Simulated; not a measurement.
# GaSc3S8Na, r2SCAN: a self-consistent calculation at fixed positions

Program: an electronic-structure code (development build), plane waves with its own PAW datasets. The cell is a crystal's, with a point defect. It was generated, and needn't be a real material.

## Input

Lengths are in Å, energies in eV and positions fractional. Keys for the starting density, mixing and convergence are left out.

```yaml
crystal:
  lattice:
    - [3.795713, 6.388532, -0.032109]
    - [-3.720411, 6.345057, 0.081613]
    - [-0.091085, 0.022892, 6.202215]
  atoms:
    - { symbol: Ga, position: [0.669218, 0.674536, 0.395859] }
    - { symbol: Sc, position: [0.509973, 0.500056, 0.003045] }
    - { symbol: Sc, position: [0.995587, 0.495068, 0.014253] }
    - { symbol: Sc, position: [0.498859, 0.999155, 0.995072] }
    - { symbol: S, position: [0.641465, 0.686937, 0.776857] }
    - { symbol: S, position: [0.338876, 0.33985, 0.239062] }
    - { symbol: S, position: [0.354665, 0.827648, 0.236832] }
    - { symbol: S, position: [0.828644, 0.331203, 0.248952] }
    - { symbol: S, position: [0.823571, 0.827387, 0.230519] }
    - { symbol: S, position: [0.199917, 0.171906, 0.740193] }
    - { symbol: S, position: [0.175333, 0.645757, 0.748533] }
    - { symbol: S, position: [0.632238, 0.179983, 0.782754] }
    - { symbol: Na, position: [0.992777, 0.983078, 0.478811] }
kpoints:
  mp_grid: { grid: [3, 3, 3], shift: [0.0, 0.0, 0.0] }
magnetization:
  spin_polarized: false
scf:
  occupations: { method: tetrahedron }
  lower_state_search: "off"
hamiltonian:
  pseudopotentials: { kind: paw }
  xc: r2scan
basis:
  ecutwfc: 500
```

## Result

- Free energy: -18963.6495 eV per cell, -1458.7423 eV per atom (its zero depends on the PAW datasets)
- Valence electrons: 103
- k-points at the start of the run: 14
- Spin: not polarised

Electrons near each atom are the smooth valence density's integral over a sphere (radii in Å: Ga 1.40, Sc 1.40, S 1.32, Na 1.40). The spheres may overlap, only waves up to 11 Å⁻¹ are summed, and the values aren't ionic charges.

| Atom | Electrons |
|---|---|
| Ga 1 | 12.28 |
| Sc 2 | 9.62 |
| Sc 3 | 9.45 |
| Sc 4 | 9.77 |
| S 5 | 5.48 |
| S 6 | 5.24 |
| S 7 | 5.43 |
| S 8 | 5.38 |
| S 9 | 5.47 |
| S 10 | 5.11 |
| S 11 | 5.11 |
| S 12 | 5.22 |
| Na 13 | 8.35 |

Long-wave Fourier components of the smooth valence density, as its integral over the cell times exp(-iG·r), in electrons:

| h k l | d, Å | Re | Im |
|---|---|---|---|
| 1 0 0 | 6.505 | -10.8 | 10.3 |
| 0 1 0 | 6.437 | -7.48 | 10.9 |
| 1 1 0 | 6.366 | -9.83 | -8.69 |
| 0 0 1 | 6.200 | 13.4 | -9.07 |
| 1 0 -1 | 4.538 | -20.7 | -5.69 |
| 0 1 1 | 4.533 | -5.20 | -4.86 |
| 1 1 1 | 4.459 | -17.3 | 7.19 |
| 1 0 1 | 4.440 | -5.09 | -5.51 |
| 1 1 -1 | 4.424 | -4.53 | 3.68 |
| 0 1 -1 | 4.401 | -17.6 | -11.0 |
| 1 -1 0 | 3.757 | 9.79 | 0.08 |
| 2 1 0 | 3.714 | 10.3 | 2.23 |
| 1 2 0 | 3.677 | 9.54 | 0.41 |
| 1 -1 -1 | 3.256 | -21.5 | 6.11 |

This state isn't known to be the ground state.
